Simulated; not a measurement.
# Pb2Pd4Pr4, PBE: a self-consistent calculation at fixed positions

Program: an electronic-structure code (development build), plane waves with its own PAW datasets. The cell is strained, with displaced atoms. It was generated, and needn't be a real material.

## Input

Lengths are in Å, energies in eV and positions fractional. Keys for the starting density, mixing and convergence are left out.

```yaml
crystal:
  lattice:
    - [8.005982, 0.021325, 0.000753]
    - [0.021325, 7.951845, -0.019263]
    - [0.000366, -0.009381, 3.876582]
  atoms:
    - { symbol: Pb, position: [0.986517, 0.997706, 0.976438] }
    - { symbol: Pb, position: [0.496392, 0.497324, 0.004351] }
    - { symbol: Pd, position: [0.382747, 0.861277, 0.983246] }
    - { symbol: Pd, position: [0.143351, 0.37994, 0.014061] }
    - { symbol: Pd, position: [0.617949, 0.134189, 0.959363] }
    - { symbol: Pd, position: [0.875623, 0.624395, 0.968375] }
    - { symbol: Pr, position: [0.177727, 0.669981, 0.484633] }
    - { symbol: Pr, position: [0.324923, 0.170609, 0.528263] }
    - { symbol: Pr, position: [0.82992, 0.335466, 0.48172] }
    - { symbol: Pr, position: [0.678434, 0.818879, 0.532124] }
kpoints:
  mp_grid: { grid: [3, 3, 5], shift: [0.5, 0.5, 0.5] }
magnetization:
  spin_polarized: false
scf:
  occupations: { method: fermi_dirac }
  lower_state_search: "off"
hamiltonian:
  pseudopotentials: { kind: paw }
  xc: pbe
basis:
  ecutwfc: 420
```

## Result

- Free energy: -79447.9360 eV per cell, -7944.7936 eV per atom (its zero depends on the PAW datasets)
- Energy extrapolated to zero smearing: -79447.0357 eV per cell
- Valence electrons: 152
- k-points at the start of the run: 23
- Spin: not polarised

Electrons near each atom are the smooth valence density's integral over a sphere (radii in Å: Pb 1.40, Pd 1.40, Pr 1.40). The spheres may overlap, only waves up to 11 Å⁻¹ are summed, and the values aren't ionic charges.

| Atom | Electrons |
|---|---|
| Pb 1 | 12.06 |
| Pb 2 | 12.08 |
| Pd 3 | 17.30 |
| Pd 4 | 17.32 |
| Pd 5 | 17.29 |
| Pd 6 | 17.34 |
| Pr 7 | 10.43 |
| Pr 8 | 10.43 |
| Pr 9 | 10.41 |
| Pr 10 | 10.44 |

Long-wave Fourier components of the smooth valence density, as its integral over the cell times exp(-iG·r), in electrons:

| h k l | d, Å | Re | Im |
|---|---|---|---|
| 1 0 0 | 8.006 | -2.18 | -0.65 |
| 0 1 0 | 7.952 | -3.27 | 1.14 |
| 1 1 0 | 5.657 | -16.9 | 3.03 |
| 1 -1 0 | 5.627 | -15.2 | 0.95 |
| 2 0 0 | 4.003 | 0.19 | 3.04 |
| 0 2 0 | 3.976 | -0.93 | 0.11 |
| 0 0 1 | 3.877 | 43.2 | 8.88 |
| 2 1 0 | 3.583 | -14.4 | 2.18 |
| 1 2 0 | 3.568 | 20.3 | -0.25 |
| 2 -1 0 | 3.568 | 22.0 | -0.49 |
| 1 -2 0 | 3.553 | -12.7 | 0.69 |
| 0 1 -1 | 3.491 | 0.35 | -5.17 |
| 1 0 1 | 3.489 | -6.37 | -3.34 |
| 1 0 -1 | 3.489 | 2.03 | 1.90 |

This state isn't known to be the ground state.
